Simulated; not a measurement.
# Li2AuIn, PBE: a self-consistent calculation at fixed positions

Program: an electronic-structure code (development build), plane waves with its own PAW datasets. The cell is a crystal's, with a point defect. It was generated, and needn't be a real material.

## Input

Lengths are in Å, energies in eV and positions fractional. Keys for the starting density, mixing and convergence are left out.

```yaml
crystal:
  lattice:
    - [0.005423, 3.326487, 3.240712]
    - [3.296074, 0.068518, 3.177617]
    - [3.310873, 3.278192, 0.053718]
  atoms:
    - { symbol: Li, position: [0.917531, 0.003411, 0.007724] }
    - { symbol: Li, position: [0.251476, 0.338939, 0.219306] }
    - { symbol: Au, position: [0.769073, 0.802443, 0.657028] }
    - { symbol: In, position: [0.405812, 0.57149, 0.556273] }
kpoints:
  mp_grid: { grid: [5, 5, 5], shift: [0.0, 0.5, 0.0] }
magnetization:
  spin_polarized: false
scf:
  occupations: { method: fermi_dirac }
  lower_state_search: "off"
hamiltonian:
  pseudopotentials: { kind: paw }
  xc: pbe
basis:
  ecutwfc: 420
```

## Result

- Free energy: -19157.5850 eV per cell, -4789.3963 eV per atom (its zero depends on the PAW datasets)
- Energy extrapolated to zero smearing: -19157.5623 eV per cell
- Valence electrons: 38
- k-points at the start of the run: 63
- Spin: not polarised

Electrons near each atom are the smooth valence density's integral over a sphere (radii in Å: Li 1.40, Au 1.40, In 1.40). The spheres may overlap, only waves up to 11 Å⁻¹ are summed, and the values aren't ionic charges.

| Atom | Electrons |
|---|---|
| Li 1 | 2.88 |
| Li 2 | 2.80 |
| Au 3 | 17.97 |
| In 4 | 11.67 |

Long-wave Fourier components of the smooth valence density, as its integral over the cell times exp(-iG·r), in electrons:

| h k l | d, Å | Re | Im |
|---|---|---|---|
| 1 1 1 | 3.801 | -4.27 | -9.05 |
| 1 0 0 | 3.793 | -3.97 | 7.75 |
| 0 0 1 | 3.716 | -13.5 | 12.4 |
| 0 1 0 | 3.694 | -2.57 | 15.0 |
| 0 1 1 | 3.301 | -6.43 | -8.54 |
| 1 0 1 | 3.266 | -3.51 | -3.21 |
| 1 1 0 | 3.181 | -3.13 | 8.44 |
| 1 1 2 | 2.329 | 14.5 | 3.01 |
| 2 1 1 | 2.321 | 16.4 | 2.96 |
| 1 -1 0 | 2.314 | 14.2 | 8.39 |
| 1 0 -1 | 2.294 | 12.7 | -0.45 |
| 1 2 1 | 2.287 | 15.2 | -5.73 |
| 0 1 -1 | 2.239 | 13.3 | -8.14 |
| 1 2 2 | 1.990 | -4.75 | 9.85 |

This state isn't known to be the ground state.
